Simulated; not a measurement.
# Ni4Ge2Ca4, r2SCAN: a self-consistent calculation at fixed positions

Program: an electronic-structure code (development build), plane waves with its own PAW datasets. The cell is a known structure type with other elements put in, at an estimated volume. It was generated, and needn't be a real material.

## Input

Lengths are in Å, energies in eV and positions fractional. Keys for the starting density, mixing and convergence are left out.

```yaml
crystal:
  lattice:
    - [-4.935084, 0.0, 2.741151]
    - [0.0, 0.0, 5.482302]
    - [0.0, 7.551262, 2.741151]
  atoms:
    - { symbol: Ni, position: [0.82116, 0.56043, 0.25272] }
    - { symbol: Ni, position: [0.17884, 0.63431, 0.74728] }
    - { symbol: Ni, position: [0.67884, 0.63159, 0.75272] }
    - { symbol: Ni, position: [0.32116, 0.06315, 0.24728] }
    - { symbol: Ge, position: [0.0, 0.3574, 0.0] }
    - { symbol: Ge, position: [0.5, 0.6074, 0.5] }
    - { symbol: Ca, position: [0.83136, 0.97979, 0.40606] }
    - { symbol: Ca, position: [0.16864, 0.21721, 0.59394] }
    - { symbol: Ca, position: [0.66864, 0.06115, 0.90606] }
    - { symbol: Ca, position: [0.33136, 0.63585, 0.09394] }
kpoints:
  mp_grid: { grid: [4, 4, 3], shift: [0.0, 0.0, 0.0] }
magnetization:
  spin_polarized: false
scf:
  occupations: { method: methfessel_paxton, width: 0.227 }
  lower_state_search: "off"
hamiltonian:
  pseudopotentials: { kind: paw }
  xc: r2scan
basis:
  ecutwfc: 500
```

## Result

- Free energy: -39277.3544 eV per cell, -3927.7354 eV per atom (its zero depends on the PAW datasets)
- Energy extrapolated to zero smearing: -39277.3553 eV per cell
- Valence electrons: 140
- k-points at the start of the run: 17
- Spin: not polarised

Electrons near each atom are the smooth valence density's integral over a sphere (radii in Å: Ni 1.38, Ge 1.40, Ca 1.40). The spheres may overlap, only waves up to 11 Å⁻¹ are summed, and the values aren't ionic charges.

| Atom | Electrons |
|---|---|
| Ni 1 | 17.56 |
| Ni 2 | 17.56 |
| Ni 3 | 17.56 |
| Ni 4 | 17.56 |
| Ge 5 | 13.09 |
| Ge 6 | 13.09 |
| Ca 7 | 8.45 |
| Ca 8 | 8.45 |
| Ca 9 | 8.45 |
| Ca 10 | 8.45 |

Long-wave Fourier components of the smooth valence density, as its integral over the cell times exp(-iG·r), in electrons:

| h k l | d, Å | Re | Im |
|---|---|---|---|
| 0 1 0 | 4.568 | -27.1 | 18.0 |
| 0 1 1 | 4.568 | -18.0 | -27.1 |
| 1 1 0 | 4.568 | -18.0 | -27.1 |
| 1 1 1 | 4.568 | -27.1 | 18.0 |
| 1 0 1 | 4.131 | 10.8 | 0.00 |
| 1 0 -1 | 4.131 | 10.8 | 0.00 |
| 0 0 2 | 3.776 | -28.1 | -0.01 |
| 0 1 2 | 3.471 | 8.16 | -11.4 |
| 0 1 -1 | 3.471 | 11.4 | 8.16 |
| 1 1 2 | 3.471 | 11.4 | 8.16 |
| 1 1 -1 | 3.471 | 8.16 | -11.4 |
| 1 0 2 | 2.999 | -19.7 | -0.01 |
| 1 0 -2 | 2.999 | 19.7 | -0.01 |
| 1 -1 0 | 2.773 | 2.12 | 0.59 |

This state isn't known to be the ground state.
